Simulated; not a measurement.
# I2N2Sr4, PBE: a self-consistent calculation at fixed positions

Program: an electronic-structure code (development build), plane waves with its own PAW datasets. The cell is a known structure type with other elements put in, then strained and with its atoms displaced. It was generated, and needn't be a real material.

## Input

Lengths are in Å, energies in eV and positions fractional. Keys for the starting density, mixing and convergence are left out.

```yaml
crystal:
  lattice:
    - [1.873288, 3.294768, 0.02549]
    - [-2.052509, 3.398242, -0.003544]
    - [0.166112, 0.072493, 23.295491]
  atoms:
    - { symbol: I, position: [0.382589, 0.334196, 0.743501] }
    - { symbol: I, position: [0.669824, 0.703718, 0.257222] }
    - { symbol: "N", position: [0.939324, 0.083044, 0.008297] }
    - { symbol: "N", position: [0.928829, 0.952859, 0.519764] }
    - { symbol: Sr, position: [0.437465, 0.2816, 0.099417] }
    - { symbol: Sr, position: [0.642214, 0.757791, 0.583858] }
    - { symbol: Sr, position: [0.290388, 0.336728, 0.423913] }
    - { symbol: Sr, position: [0.697896, 0.652982, 0.913109] }
kpoints:
  mp_grid: { grid: [5, 5, 1], shift: [0.5, 0.5, 0.0] }
magnetization:
  spin_polarized: false
scf:
  occupations: { method: fermi_dirac }
  lower_state_search: "off"
hamiltonian:
  pseudopotentials: { kind: paw }
  xc: pbe
basis:
  ecutwfc: 420
```

## Result

- Free energy: -29970.0919 eV per cell, -3746.2615 eV per atom (its zero depends on the PAW datasets)
- Energy extrapolated to zero smearing: -29969.9679 eV per cell
- Valence electrons: 84
- k-points at the start of the run: 13
- Spin: not polarised

Electrons near each atom are the smooth valence density's integral over a sphere (radii in Å: I 1.40, N 1.02, Sr 1.40). The spheres may overlap, only waves up to 11 Å⁻¹ are summed, and the values aren't ionic charges.

| Atom | Electrons |
|---|---|
| I 1 | 15.00 |
| I 2 | 15.01 |
| N 3 | 4.34 |
| N 4 | 4.53 |
| Sr 5 | 7.97 |
| Sr 6 | 8.18 |
| Sr 7 | 7.95 |
| Sr 8 | 7.95 |

Long-wave Fourier components of the smooth valence density, as its integral over the cell times exp(-iG·r), in electrons:

| h k l | d, Å | Re | Im |
|---|---|---|---|
| 0 0 1 | 23.293 | -2.28 | 0.14 |
| 0 0 2 | 11.647 | -5.72 | -2.70 |
| 0 0 3 | 7.764 | 0.14 | 1.49 |
| 0 0 4 | 5.823 | 21.4 | -1.37 |
| 0 0 5 | 4.659 | -7.25 | 2.83 |
| 0 0 6 | 3.882 | -39.1 | 0.49 |
| 0 1 0 | 3.464 | -8.46 | 0.31 |
| 0 1 -1 | 3.431 | -11.3 | -2.58 |
| 0 1 1 | 3.421 | 8.82 | -6.01 |
| 1 1 0 | 3.343 | -15.3 | 6.53 |
| 0 1 -2 | 3.329 | 14.3 | 3.66 |
| 0 0 7 | 3.328 | 11.3 | 1.44 |
| 1 1 1 | 3.312 | -5.82 | 0.93 |
| 0 1 2 | 3.312 | 10.2 | -6.44 |

This state isn't known to be the ground state.
